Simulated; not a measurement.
# Cu4Zn2Sn2Se8, PBE: a self-consistent calculation at fixed positions

Program: an electronic-structure code (development build), plane waves with its own PAW datasets. The cell is a known structure type with other elements put in, then strained and with its atoms displaced. It was generated, and needn't be a real material.

## Input

Lengths are in Å, energies in eV and positions fractional. Keys for the starting density, mixing and convergence are left out.

```yaml
crystal:
  lattice:
    - [6.77601, 0.028864, 0.024041]
    - [0.030218, 7.0689, -0.015858]
    - [0.020877, -0.019097, 8.496985]
  atoms:
    - { symbol: Cu, position: [0.0527, 0.834685, 0.884734] }
    - { symbol: Cu, position: [0.567829, 0.143077, 0.401489] }
    - { symbol: Cu, position: [0.540237, 0.658158, 0.129678] }
    - { symbol: Cu, position: [0.039513, 0.299548, 0.619397] }
    - { symbol: Zn, position: [0.556619, 0.658484, 0.64014] }
    - { symbol: Zn, position: [0.987271, 0.33025, 0.16001] }
    - { symbol: Sn, position: [0.02945, 0.832521, 0.390243] }
    - { symbol: Sn, position: [0.541333, 0.183333, 0.878741] }
    - { symbol: Se, position: [0.659923, 0.341331, 0.660123] }
    - { symbol: Se, position: [0.170199, 0.658915, 0.158574] }
    - { symbol: Se, position: [0.65499, 0.828013, 0.883581] }
    - { symbol: Se, position: [0.176966, 0.178669, 0.376556] }
    - { symbol: Se, position: [0.696587, 0.843896, 0.416896] }
    - { symbol: Se, position: [0.186225, 0.165975, 0.897521] }
    - { symbol: Se, position: [0.153677, 0.698294, 0.643423] }
    - { symbol: Se, position: [0.65694, 0.289231, 0.149652] }
kpoints:
  mp_grid: { grid: [3, 3, 2], shift: [0.0, 0.5, 0.0] }
magnetization:
  spin_polarized: false
scf:
  occupations: { method: fermi_dirac }
  lower_state_search: "off"
hamiltonian:
  pseudopotentials: { kind: paw }
  xc: pbe
basis:
  ecutwfc: 420
```

## Result

- Free energy: -88942.3839 eV per cell, -5558.8990 eV per atom (its zero depends on the PAW datasets)
- Energy extrapolated to zero smearing: -88942.3740 eV per cell
- Valence electrons: 256
- k-points at the start of the run: 10
- Spin: not polarised

Electrons near each atom are the smooth valence density's integral over a sphere (radii in Å: Cu 1.40, Zn 1.40, Sn 1.40, Se 1.40). The spheres may overlap, only waves up to 11 Å⁻¹ are summed, and the values aren't ionic charges.

| Atom | Electrons |
|---|---|
| Cu 1 | 18.33 |
| Cu 2 | 18.46 |
| Cu 3 | 18.22 |
| Cu 4 | 18.24 |
| Zn 5 | 11.23 |
| Zn 6 | 11.24 |
| Sn 7 | 12.52 |
| Sn 8 | 12.47 |
| Se 9 | 15.24 |
| Se 10 | 15.04 |
| Se 11 | 15.04 |
| Se 12 | 15.05 |
| Se 13 | 15.30 |
| Se 14 | 15.09 |
| Se 15 | 15.06 |
| Se 16 | 15.15 |

Long-wave Fourier components of the smooth valence density, as its integral over the cell times exp(-iG·r), in electrons:

| h k l | d, Å | Re | Im |
|---|---|---|---|
| 0 0 1 | 8.497 | -4.67 | 1.34 |
| 0 1 0 | 7.069 | 9.51 | -2.59 |
| 1 0 0 | 6.776 | 0.17 | 6.08 |
| 0 1 -1 | 5.446 | -2.07 | 11.5 |
| 0 1 1 | 5.422 | -7.33 | 15.5 |
| 1 0 1 | 5.313 | -2.64 | 3.90 |
| 1 0 -1 | 5.282 | -11.6 | -14.4 |
| 1 1 0 | 4.912 | 6.27 | 4.53 |
| 1 -1 0 | 4.871 | -0.84 | -4.00 |
| 1 1 1 | 4.255 | 17.2 | -4.48 |
| 1 1 -1 | 4.251 | 7.54 | -6.57 |
| 0 0 2 | 4.248 | -2.05 | 1.73 |
| 1 -1 1 | 4.239 | 14.9 | 0.96 |
| 1 -1 -1 | 4.212 | -3.78 | -14.1 |

This state isn't known to be the ground state.
